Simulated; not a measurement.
# Fe2O6Ba2, r2SCAN: a self-consistent calculation at fixed positions

Program: an electronic-structure code (development build), plane waves with its own PAW datasets. The cell is a known structure type with other elements put in, at an estimated volume. It was generated, and needn't be a real material.

## Input

Lengths are in Å, energies in eV and positions fractional. Keys for the starting density, mixing and convergence are left out.

```yaml
crystal:
  lattice:
    - [0.0, 3.83369449, 3.83369449]
    - [3.83369449, 0.0, 3.83369449]
    - [3.83369449, 3.83369449, 0.0]
  atoms:
    - { symbol: Fe, position: [0.0, 0.0, 0.0], spin: 4.0 }
    - { symbol: Fe, position: [0.5, 0.5, 0.5], spin: 4.0 }
    - { symbol: O, position: [0.75, 0.25, 0.25] }
    - { symbol: O, position: [0.25, 0.75, 0.75] }
    - { symbol: O, position: [0.25, 0.75, 0.25] }
    - { symbol: O, position: [0.75, 0.25, 0.75] }
    - { symbol: O, position: [0.25, 0.25, 0.75] }
    - { symbol: O, position: [0.75, 0.75, 0.25] }
    - { symbol: Ba, position: [0.25, 0.25, 0.25] }
    - { symbol: Ba, position: [0.75, 0.75, 0.75] }
kpoints:
  mp_grid: { grid: [4, 4, 4], shift: [0.0, 0.0, 0.0] }
magnetization:
  spin_polarized: true
scf:
  occupations: { method: fermi_dirac, width: 0.0188 }
hamiltonian:
  pseudopotentials: { kind: paw }
  xc: r2scan
basis:
  ecutwfc: 500
```

## Result

- Free energy: -24318.1621 eV per cell, -2431.8162 eV per atom (its zero depends on the PAW datasets)
- Energy extrapolated to zero smearing: -24318.1609 eV per cell
- Valence electrons: 88
- k-points at the start of the run: 8
- Spin: collinear
- Total spin moment of the cell: about 7.5 μB

Electrons near each atom are the smooth valence density's integral over a sphere (radii in Å: Fe 1.40, O 0.95, Ba 1.40). The spheres may overlap, only waves up to 11 Å⁻¹ are summed, and the values aren't ionic charges. The spin moments are the program's own, from other spheres that don't overlap.

| Atom | Electrons | Spin moment, μB |
|---|---|---|
| Fe 1 | 16.68 | 3.03 |
| Fe 2 | 16.68 | 3.03 |
| O 3 | 5.74 | 0.13 |
| O 4 | 5.74 | 0.13 |
| O 5 | 5.74 | 0.13 |
| O 6 | 5.74 | 0.13 |
| O 7 | 5.74 | 0.13 |
| O 8 | 5.74 | 0.13 |
| Ba 9 | 7.51 | 0.01 |
| Ba 10 | 7.51 | 0.01 |

Long-wave Fourier components of the smooth valence density, as its integral over the cell times exp(-iG·r), in electrons:

| h k l | d, Å | Re | Im |
|---|---|---|---|
| 1 1 0 | 3.834 | 25.1 | 0.00 |
| 0 1 1 | 3.834 | 25.1 | 0.00 |
| 1 0 1 | 3.834 | 25.1 | 0.00 |
| 1 2 1 | 2.711 | 18.2 | 0.00 |
| 1 -1 0 | 2.711 | 18.2 | 0.00 |
| 2 1 1 | 2.711 | 18.2 | 0.00 |
| 0 1 -1 | 2.711 | 18.2 | 0.00 |
| 1 0 -1 | 2.711 | 18.2 | 0.00 |
| 1 1 2 | 2.711 | 18.2 | 0.00 |
| 0 2 0 | 2.213 | -5.62 | 0.00 |
| 2 0 0 | 2.213 | -5.62 | 0.00 |
| 2 2 2 | 2.213 | -5.62 | 0.00 |
| 0 0 2 | 2.213 | -5.62 | 0.00 |
| 2 2 0 | 1.917 | 34.5 | 0.00 |

This state isn't known to be the ground state.
